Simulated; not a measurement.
# CaIrB2O6, r2SCAN: a self-consistent calculation at fixed positions

Program: an electronic-structure code (development build), plane waves with its own PAW datasets. The cell is a known structure type with other elements put in, then strained and with its atoms displaced. It was generated, and needn't be a real material.

## Input

Lengths are in Å, energies in eV and positions fractional. Keys for the starting density, mixing and convergence are left out.

```yaml
crystal:
  lattice:
    - [2.427387, 4.144812, -0.028003]
    - [-2.437639, 4.150731, -0.022768]
    - [-2.439998, 1.353205, 5.314952]
  atoms:
    - { symbol: Ca, position: [0.994898, 0.002946, 0.998684] }
    - { symbol: Ir, position: [0.49808, 0.9943, 0.500957] }
    - { symbol: B, position: [0.24776, 0.514935, 0.718332] }
    - { symbol: B, position: [0.759742, 0.481556, 0.282657] }
    - { symbol: O, position: [0.515868, 0.212137, 0.727017] }
    - { symbol: O, position: [0.278397, 0.77728, 0.729017] }
    - { symbol: O, position: [0.942847, 0.552743, 0.721277] }
    - { symbol: O, position: [0.490831, 0.783609, 0.275918] }
    - { symbol: O, position: [0.728866, 0.215937, 0.275142] }
    - { symbol: O, position: [0.058628, 0.447008, 0.278317] }
kpoints:
  mp_grid: { grid: [5, 5, 4], shift: [0.0, 0.5, 0.5] }
magnetization:
  spin_polarized: false
scf:
  occupations: { method: fermi_dirac }
  lower_state_search: "off"
hamiltonian:
  pseudopotentials: { kind: paw }
  xc: r2scan
basis:
  ecutwfc: 500
```

## Result

- Free energy: -17501.6983 eV per cell, -1750.1698 eV per atom (its zero depends on the PAW datasets)
- Energy extrapolated to zero smearing: -17501.6070 eV per cell
- Valence electrons: 69
- k-points at the start of the run: 50
- Spin: not polarised

Electrons near each atom are the smooth valence density's integral over a sphere (radii in Å: Ca 1.40, Ir 1.40, B 1.15, O 0.95). The spheres may overlap, only waves up to 11 Å⁻¹ are summed, and the values aren't ionic charges.

| Atom | Electrons |
|---|---|
| Ca 1 | 8.52 |
| Ir 2 | 16.22 |
| B 3 | 5.31 |
| B 4 | 5.35 |
| O 5 | 5.92 |
| O 6 | 5.92 |
| O 7 | 5.90 |
| O 8 | 5.92 |
| O 9 | 5.90 |
| O 10 | 5.92 |

Long-wave Fourier components of the smooth valence density, as its integral over the cell times exp(-iG·r), in electrons:

| h k l | d, Å | Re | Im |
|---|---|---|---|
| 0 0 1 | 5.321 | -12.1 | 0.18 |
| 0 1 1 | 4.058 | -7.24 | -0.48 |
| 1 0 0 | 4.046 | -7.37 | 0.29 |
| 1 1 0 | 4.026 | -7.10 | -0.45 |
| 0 1 0 | 3.724 | 9.76 | 0.31 |
| 1 0 -1 | 3.724 | 9.68 | 0.49 |
| 1 1 1 | 3.662 | 9.55 | 0.79 |
| 1 1 -1 | 2.893 | 22.9 | 0.48 |
| 0 1 2 | 2.887 | 22.1 | 0.28 |
| 1 0 1 | 2.879 | 21.8 | -0.10 |
| 0 0 2 | 2.660 | -11.7 | 0.33 |
| 1 0 -2 | 2.550 | 0.07 | -0.09 |
| 0 1 -1 | 2.547 | 0.59 | -0.40 |
| 1 1 2 | 2.515 | 0.09 | -0.05 |

This state isn't known to be the ground state.
